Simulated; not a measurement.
# Pb4Sn4, PBE: a self-consistent calculation at fixed positions

Program: an electronic-structure code (development build), plane waves with its own PAW datasets. The cell is a known structure type with other elements put in, then strained and with its atoms displaced. It was generated, and needn't be a real material.

## Input

Lengths are in Å, energies in eV and positions fractional. Keys for the starting density, mixing and convergence are left out.

```yaml
crystal:
  lattice:
    - [7.892638, -0.212166, 0.063441]
    - [-0.189534, 7.13401, -0.048583]
    - [0.03525, -0.030218, 4.279961]
  atoms:
    - { symbol: Pb, position: [0.16633, 0.01762, 0.257679] }
    - { symbol: Pb, position: [0.792408, 0.970073, 0.776401] }
    - { symbol: Pb, position: [0.68726, 0.485454, 0.836597] }
    - { symbol: Pb, position: [0.303591, 0.532898, 0.222018] }
    - { symbol: Sn, position: [0.607998, 0.153213, 0.299607] }
    - { symbol: Sn, position: [0.37232, 0.800895, 0.764215] }
    - { symbol: Sn, position: [0.074781, 0.315961, 0.791543] }
    - { symbol: Sn, position: [0.88872, 0.657921, 0.224107] }
kpoints:
  mp_grid: { grid: [3, 3, 4], shift: [0.5, 0.5, 0.5] }
magnetization:
  spin_polarized: false
scf:
  occupations: { method: gaussian, width: 0.0252 }
  lower_state_search: "off"
hamiltonian:
  pseudopotentials: { kind: paw }
  xc: pbe
basis:
  ecutwfc: 420
```

## Result

- Free energy: -71720.1891 eV per cell, -8965.0236 eV per atom (its zero depends on the PAW datasets)
- Energy extrapolated to zero smearing: -71720.1884 eV per cell
- Valence electrons: 112
- k-points at the start of the run: 18
- Spin: not polarised

Electrons near each atom are the smooth valence density's integral over a sphere (radii in Å: Pb 1.40, Sn 1.40). The spheres may overlap, only waves up to 11 Å⁻¹ are summed, and the values aren't ionic charges.

| Atom | Electrons |
|---|---|
| Pb 1 | 12.00 |
| Pb 2 | 12.07 |
| Pb 3 | 12.12 |
| Pb 4 | 12.07 |
| Sn 5 | 12.15 |
| Sn 6 | 12.21 |
| Sn 7 | 12.16 |
| Sn 8 | 12.27 |

Long-wave Fourier components of the smooth valence density, as its integral over the cell times exp(-iG·r), in electrons:

| h k l | d, Å | Re | Im |
|---|---|---|---|
| 1 0 0 | 7.883 | 2.96 | 2.26 |
| 0 1 0 | 7.126 | -0.77 | 2.96 |
| 1 -1 0 | 5.432 | -3.01 | 3.31 |
| 1 1 0 | 5.152 | 2.56 | -2.04 |
| 0 0 1 | 4.279 | 10.1 | -1.13 |
| 2 0 0 | 3.942 | -17.5 | -2.19 |
| 1 0 1 | 3.786 | -6.44 | 1.34 |
| 1 0 -1 | 3.736 | 12.2 | 2.86 |
| 0 1 -1 | 3.690 | -8.08 | 2.41 |
| 0 1 1 | 3.647 | -8.53 | 2.48 |
| 0 2 0 | 3.563 | 12.6 | -5.46 |
| 2 -1 0 | 3.530 | 33.0 | 0.77 |
| 1 -1 1 | 3.396 | -18.7 | 0.15 |
| 2 1 0 | 3.374 | -33.7 | -13.4 |

This state isn't known to be the ground state.
